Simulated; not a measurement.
# Ir4Pr2, PBE: a self-consistent calculation at fixed positions

Program: an electronic-structure code (development build), plane waves with its own PAW datasets. The cell is a known structure type with other elements put in, then strained and with its atoms displaced. It was generated, and needn't be a real material.

## Input

Lengths are in Å, energies in eV and positions fractional. Keys for the starting density, mixing and convergence are left out.

```yaml
crystal:
  lattice:
    - [-0.00024, 4.007786, 3.900274]
    - [3.895452, 0.020275, 3.879759]
    - [3.905039, 3.996858, 0.010688]
  atoms:
    - { symbol: Ir, position: [0.643335, 0.659135, 0.597277] }
    - { symbol: Ir, position: [0.129381, 0.618351, 0.638712] }
    - { symbol: Ir, position: [0.631933, 0.674147, 0.136072] }
    - { symbol: Ir, position: [0.644415, 0.165027, 0.577852] }
    - { symbol: Pr, position: [0.97437, 0.996466, 0.052017] }
    - { symbol: Pr, position: [0.196351, 0.198151, 0.303228] }
kpoints:
  mp_grid: { grid: [4, 4, 4], shift: [0.5, 0.5, 0.0] }
magnetization:
  spin_polarized: false
scf:
  occupations: { method: fermi_dirac, width: 0.0546 }
  lower_state_search: "off"
hamiltonian:
  pseudopotentials: { kind: paw }
  xc: pbe
basis:
  ecutwfc: 420
```

## Result

- Free energy: -61612.6759 eV per cell, -10268.7793 eV per atom (its zero depends on the PAW datasets)
- Energy extrapolated to zero smearing: -61612.5604 eV per cell
- Valence electrons: 94
- k-points at the start of the run: 32
- Spin: not polarised

Electrons near each atom are the smooth valence density's integral over a sphere (radii in Å: Ir 1.40, Pr 1.40). The spheres may overlap, only waves up to 11 Å⁻¹ are summed, and the values aren't ionic charges.

| Atom | Electrons |
|---|---|
| Ir 1 | 15.96 |
| Ir 2 | 15.91 |
| Ir 3 | 15.99 |
| Ir 4 | 16.00 |
| Pr 5 | 10.54 |
| Pr 6 | 10.61 |

Long-wave Fourier components of the smooth valence density, as the integral over the cell of the density times exp(-iG·r), in electrons:

| h k l | d, Å | Re | Im |
|---|---|---|---|
| 1 0 0 | 4.544 | -4.82 | 14.3 |
| 1 1 1 | 4.544 | -16.1 | -7.28 |
| 0 0 1 | 4.528 | -17.2 | 2.98 |
| 0 1 0 | 4.513 | -4.82 | 12.6 |
| 1 0 1 | 3.992 | 5.60 | -1.29 |
| 0 1 1 | 3.900 | 2.58 | -3.14 |
| 1 1 0 | 3.885 | -2.39 | -2.75 |
| 2 1 1 | 2.795 | 7.92 | 0.65 |
| 1 1 2 | 2.793 | 10.0 | 2.48 |
| 1 -1 0 | 2.787 | 9.48 | 3.55 |
| 0 1 -1 | 2.773 | 9.22 | 9.47 |
| 1 0 -1 | 2.756 | 6.77 | -1.70 |
| 1 2 1 | 2.749 | 7.25 | 2.35 |
| 2 1 2 | 2.402 | 10.0 | -19.5 |

This state isn't known to be the ground state. Spin polarisation was switched off, and a magnetic state may lie much lower.
